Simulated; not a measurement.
# Ta2S4, PBE0: a self-consistent calculation at fixed positions

Program: an electronic-structure code (development build), plane waves with its own PAW datasets. The cell is a known structure type with other elements put in, at an estimated volume. It was generated, and needn't be a real material.

## Input

Lengths are in Å, energies in eV and positions fractional. Keys for the starting density, mixing and convergence are left out.

```yaml
crystal:
  lattice:
    - [3.298626, 0.0, 0.0]
    - [-1.649313, 2.856697, 0.0]
    - [0.0, 0.0, 12.223189]
  atoms:
    - { symbol: Ta, position: [0.0, 0.0, 0.25] }
    - { symbol: Ta, position: [0.0, 0.0, 0.75] }
    - { symbol: S, position: [0.3333, 0.6667, 0.118] }
    - { symbol: S, position: [0.6666, 0.3333, 0.618] }
    - { symbol: S, position: [0.3333, 0.6667, 0.382] }
    - { symbol: S, position: [0.6667, 0.3334, 0.882] }
kpoints:
  mp_grid: { grid: [4, 4, 1], shift: [0, 0, 0] }
magnetization:
  spin_polarized: false
scf:
  occupations: { method: fermi_dirac }
hamiltonian:
  pseudopotentials: { kind: paw }
  xc: pbe0
basis:
  ecutwfc: 420
```

## Result

The hybrid ran on the mesh above. Its free energy and density were then corrected to a 6×6×2 mesh, by adding the change that a PBE run showed between the two meshes.

- Free energy: -23478.2443 eV per cell, -3913.0407 eV per atom (its zero depends on the PAW datasets)
- Valence electrons: 50
- k-points at the start of the run: 7
- Spin: not polarised

Electrons near each atom are the smooth valence density's integral over a sphere (radii in Å: Ta 1.40, S 1.32). The spheres may overlap, only waves up to 11 Å⁻¹ are summed, and the values aren't ionic charges.

| Atom | Electrons |
|---|---|
| Ta 1 | 11.22 |
| Ta 2 | 11.22 |
| S 3 | 5.45 |
| S 4 | 5.45 |
| S 5 | 5.45 |
| S 6 | 5.45 |

Long-wave Fourier components of the smooth valence density, as its integral over the cell times exp(-iG·r), in electrons:

| h k l | d, Å | Re | Im |
|---|---|---|---|
| 0 0 2 | 6.112 | -19.6 | 0.00 |
| 0 0 4 | 3.056 | 2.51 | 0.00 |
| 1 0 0 | 2.857 | 7.43 | 0.00 |
| 0 1 0 | 2.857 | 7.43 | 0.00 |
| 1 -1 0 | 2.857 | 7.43 | 0.00 |
| 1 0 1 | 2.782 | -5.39 | 0.00 |
| 1 0 -1 | 2.782 | 5.39 | 0.00 |
| 0 1 1 | 2.782 | 5.39 | 0.00 |
| 0 1 -1 | 2.782 | -5.39 | 0.00 |
| 1 -1 1 | 2.782 | 5.39 | 0.00 |
| 1 -1 -1 | 2.782 | -5.39 | 0.00 |
| 1 0 2 | 2.588 | -10.9 | 0.00 |
| 1 0 -2 | 2.588 | -10.9 | 0.00 |
| 0 1 2 | 2.588 | -10.9 | 0.00 |

This state isn't known to be the ground state.
